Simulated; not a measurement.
# Ge2O10Li2Ta2, a composed functional: a self-consistent calculation at fixed positions

Program: an electronic-structure code (development build), plane waves with its own PAW datasets. The cell matches entry 1535358 of the Crystallography Open Database, at 1.004 times its volume per atom.

## Input

Lengths are in Å, energies in eV and positions fractional. Keys for the starting density, mixing and convergence are left out.

```yaml
crystal:
  lattice:
    - [3.799523, 4.070381, 0.0]
    - [3.799523, -4.070381, 0.0]
    - [3.708212, 0.0, -6.540917]
  atoms:
    - { symbol: Ge, position: [0.3603, 0.6397, 0.75] }
    - { symbol: Ge, position: [0.6397, 0.3603, 0.25] }
    - { symbol: O, position: [0.7018, 0.6972, 0.6474] }
    - { symbol: O, position: [0.3028, 0.2982, 0.8526] }
    - { symbol: O, position: [0.2982, 0.3028, 0.3526] }
    - { symbol: O, position: [0.6972, 0.7018, 0.1474] }
    - { symbol: O, position: [0.2398, 0.7666, 0.9359] }
    - { symbol: O, position: [0.2334, 0.7602, 0.5641] }
    - { symbol: O, position: [0.7602, 0.2334, 0.0641] }
    - { symbol: O, position: [0.7666, 0.2398, 0.4359] }
    - { symbol: O, position: [0.0688, 0.9312, 0.25] }
    - { symbol: O, position: [0.9312, 0.0688, 0.75] }
    - { symbol: Li, position: [0.292, 0.708, 0.25] }
    - { symbol: Li, position: [0.708, 0.292, 0.75] }
    - { symbol: Ta, position: [0.0, 0.0, 0.0] }
    - { symbol: Ta, position: [0.0, 0.0, 0.5] }
kpoints:
  mp_grid: { grid: [4, 4, 3], shift: [0.5, 0.5, 0.0] }
magnetization:
  spin_polarized: false
scf:
  occupations: { method: cold, width: 0.0361 }
  lower_state_search: "off"
hamiltonian:
  pseudopotentials: { kind: paw }
  xc:
    exchange: { pbe: { weight: 1.0, kappa: 0.476, mu: 0.1617 } }
    correlation: lyp
total_charge: 1
basis:
  ecutwfc: 420
```

## Result

- Free energy: -34228.4852 eV per cell, -2139.2803 eV per atom (its zero depends on the PAW datasets)
- Energy extrapolated to zero smearing: -34228.4852 eV per cell
- Valence electrons: 119
- k-points at the start of the run: 16
- Spin: not polarised

Electrons near each atom are the smooth valence density's integral over a sphere (radii in Å: Ge 1.40, O 0.95, Li 1.40, Ta 1.40). The spheres may overlap, only waves up to 11 Å⁻¹ are summed, and the values aren't ionic charges.

| Atom | Electrons |
|---|---|
| Ge 1 | 15.03 |
| Ge 2 | 15.03 |
| O 3 | 5.75 |
| O 4 | 5.75 |
| O 5 | 5.75 |
| O 6 | 5.75 |
| O 7 | 5.77 |
| O 8 | 5.77 |
| O 9 | 5.77 |
| O 10 | 5.77 |
| O 11 | 5.78 |
| O 12 | 5.78 |
| Li 13 | 3.26 |
| Li 14 | 3.26 |
| Ta 15 | 11.78 |
| Ta 16 | 11.78 |

Long-wave Fourier components of the smooth valence density, as its integral over the cell times exp(-iG·r), in electrons:

| h k l | d, Å | Re | Im |
|---|---|---|---|
| 1 0 0 | 5.132 | 8.05 | 0.00 |
| 0 1 0 | 5.132 | 8.05 | 0.00 |
| 0 1 1 | 5.094 | -16.8 | 0.00 |
| 1 0 1 | 5.094 | 16.8 | 0.00 |
| 1 -1 0 | 4.070 | 16.0 | 0.00 |
| 1 -1 1 | 3.456 | -23.5 | 0.00 |
| 1 -1 -1 | 3.456 | 23.5 | 0.00 |
| 0 1 -1 | 3.447 | 15.7 | 0.00 |
| 1 0 -1 | 3.447 | -15.7 | 0.00 |
| 0 1 2 | 3.413 | 40.0 | 0.00 |
| 1 0 2 | 3.413 | 40.0 | 0.00 |
| 1 1 0 | 3.305 | 50.9 | 0.00 |
| 0 0 2 | 3.271 | -11.3 | 0.00 |
| 1 1 2 | 3.265 | -12.1 | 0.00 |

This state isn't known to be the ground state.
